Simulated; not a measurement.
# Y3Os6, HSE06: a self-consistent calculation at fixed positions

Program: an electronic-structure code (development build), plane waves with its own PAW datasets. The cell is a known structure type with other elements put in, at an estimated volume. It was generated, and needn't be a real material.

## Input

Lengths are in Å, energies in eV and positions fractional. Keys for the starting density, mixing and convergence are left out.

```yaml
crystal:
  lattice:
    - [5.00338, 0.0, 0.0]
    - [-2.50169, 4.333055, 0.0]
    - [0.0, 0.0, 6.871424]
  atoms:
    - { symbol: "Y", position: [0.5, 0.0, 0.0] }
    - { symbol: "Y", position: [0.5, 0.5, 0.66667] }
    - { symbol: "Y", position: [0.0, 0.5, 0.33333] }
    - { symbol: Os, position: [0.15897, 0.31794, 0.0] }
    - { symbol: Os, position: [0.84103, 0.15897, 0.66667] }
    - { symbol: Os, position: [0.68206, 0.84103, 0.33333] }
    - { symbol: Os, position: [0.84103, 0.68206, 0.0] }
    - { symbol: Os, position: [0.15897, 0.84103, 0.66667] }
    - { symbol: Os, position: [0.31794, 0.15897, 0.33333] }
kpoints:
  mp_grid: { grid: [3, 3, 2], shift: [0, 0, 0] }
magnetization:
  spin_polarized: false
scf:
  occupations: { method: cold, width: 0.073 }
hamiltonian:
  pseudopotentials: { kind: paw }
  xc: hse06
basis:
  ecutwfc: 420
```

## Result

The hybrid ran on the mesh above. Its free energy and density were then corrected to a 4×4×3 mesh, by adding the change that a PBE run showed between the two meshes.

- Free energy: -79861.6880 eV per cell, -8873.5209 eV per atom (its zero depends on the PAW datasets)
- Valence electrons: 129
- k-points at the start of the run: 6
- Spin: not polarised

Electrons near each atom are the smooth valence density's integral over a sphere (radii in Å: Y 1.40, Os 1.40). The spheres may overlap, only waves up to 11 Å⁻¹ are summed, and the values aren't ionic charges.

| Atom | Electrons |
|---|---|
| Y 1 | 9.47 |
| Y 2 | 9.47 |
| Y 3 | 9.47 |
| Os 4 | 14.97 |
| Os 5 | 14.97 |
| Os 6 | 14.97 |
| Os 7 | 14.97 |
| Os 8 | 14.97 |
| Os 9 | 14.97 |

Long-wave Fourier components of the smooth valence density, as its integral over the cell times exp(-iG·r), in electrons:

| h k l | d, Å | Re | Im |
|---|---|---|---|
| 0 1 0 | 4.333 | 8.62 | 0.00 |
| 1 0 0 | 4.333 | 8.62 | 0.00 |
| 1 -1 0 | 4.333 | 8.62 | 0.00 |
| 0 1 1 | 3.665 | -7.61 | 0.00 |
| 0 1 -1 | 3.665 | -7.61 | 0.00 |
| 1 0 1 | 3.665 | 3.80 | 6.59 |
| 1 0 -1 | 3.665 | 3.80 | -6.59 |
| 1 -1 1 | 3.665 | 3.80 | -6.59 |
| 1 -1 -1 | 3.665 | 3.80 | 6.59 |
| 0 1 2 | 2.692 | -6.14 | 0.00 |
| 0 1 -2 | 2.692 | -6.14 | 0.00 |
| 1 0 2 | 2.692 | 3.07 | -5.31 |
| 1 0 -2 | 2.692 | 3.07 | 5.31 |
| 1 -1 2 | 2.692 | 3.07 | 5.31 |

This state isn't known to be the ground state.
